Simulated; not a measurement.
# H2O2NiC2, r2SCAN with spin-orbit coupling: a self-consistent calculation at fixed positions

Program: an electronic-structure code (development build), plane waves with its own PAW datasets. The cell is a known structure type with other elements put in, then strained and with its atoms displaced. It was generated, and needn't be a real material.

## Input

Lengths are in Å, energies in eV and positions fractional. Keys for the starting density, mixing and convergence are left out.

```yaml
crystal:
  lattice:
    - [1.30105, 2.285444, 0.01148]
    - [-1.319307, 2.295985, 0.012105]
    - [-0.006634, 0.144501, 27.999343]
  atoms:
    - { symbol: H, position: [0.656149, 0.673777, 0.384178] }
    - { symbol: O, position: [0.670914, 0.632325, 0.416241] }
    - { symbol: Ni, position: [0.993408, 0.042698, 0.458687], spin: 2, spin_axis: [0.49472, 0.86904, 0.00437] }
    - { symbol: O, position: [0.296402, 0.358528, 0.499934] }
    - { symbol: H, position: [0.393829, 0.3331, 0.53408] }
    - { symbol: C, position: [0.00541, 0.028146, 0.616041] }
    - { symbol: C, position: [0.351527, 0.345135, 0.615228] }
kpoints:
  mp_grid: { grid: [8, 8, 1], shift: [0.0, 0.5, 0.0] }
magnetization:
  noncollinear: true
  spin_orbit: true
scf:
  occupations: { method: fermi_dirac }
hamiltonian:
  pseudopotentials: { kind: paw_fr }
  xc: r2scan
basis:
  ecutwfc: 500
```

## Result

- Free energy: -7513.6348 eV per cell, -1073.3764 eV per atom (its zero depends on the PAW datasets)
- Energy extrapolated to zero smearing: -7513.6212 eV per cell
- Valence electrons: 40
- k-points at the start of the run: 64
- Spin: spinor wavefunctions
- Total spin moment of the cell: about (1.0, 1.7, 0.0) μB

Electrons near each atom are the smooth valence density's integral over a sphere (radii in Å: H 0.66, O 0.95, Ni 1.38, C 1.06). The spheres may overlap, only waves up to 11 Å⁻¹ are summed, and the values aren't ionic charges. The spin moments are the program's own, under a smooth weight round each atom that overlaps its neighbours', so an atom can show some of a neighbour's spin and they needn't add up to the total.

| Atom | Electrons | Spin moment (x, y, z), μB |
|---|---|---|
| H 1 | 1.24 | 0.06, 0.10, 0.00 |
| O 2 | 6.09 | 0.17, 0.31, 0.00 |
| Ni 3 | 18.97 | 0.78, 1.36, 0.01 |
| O 4 | 6.00 | 0.19, 0.33, 0.00 |
| H 5 | 1.00 | 0.06, 0.11, 0.00 |
| C 6 | 4.32 | 0.00, 0.00, 0.00 |
| C 7 | 4.33 | 0.00, 0.00, 0.00 |

Long-wave Fourier components of the smooth valence density, as its integral over the cell times exp(-iG·r), in electrons:

| h k l | d, Å | Re | Im |
|---|---|---|---|
| 0 0 1 | 27.998 | -36.1 | -2.77 |
| 0 0 2 | 13.999 | 26.2 | 6.78 |
| 0 0 3 | 9.333 | -14.1 | -12.1 |
| 0 0 4 | 7.000 | 4.17 | 17.4 |
| 0 0 5 | 5.600 | 1.17 | -20.6 |
| 0 0 6 | 4.666 | -2.04 | 20.1 |
| 0 0 7 | 4.000 | 0.56 | -15.9 |
| 0 0 8 | 3.500 | 0.73 | 9.65 |
| 0 0 9 | 3.111 | -0.24 | -3.62 |
| 0 0 10 | 2.800 | -2.07 | -0.40 |
| 0 0 11 | 2.545 | 5.06 | 1.89 |
| 0 0 12 | 2.333 | -7.36 | -1.56 |
| 1 1 0 | 2.291 | 8.90 | -1.82 |
| 1 1 1 | 2.285 | -11.9 | -0.01 |

This state isn't known to be the ground state.
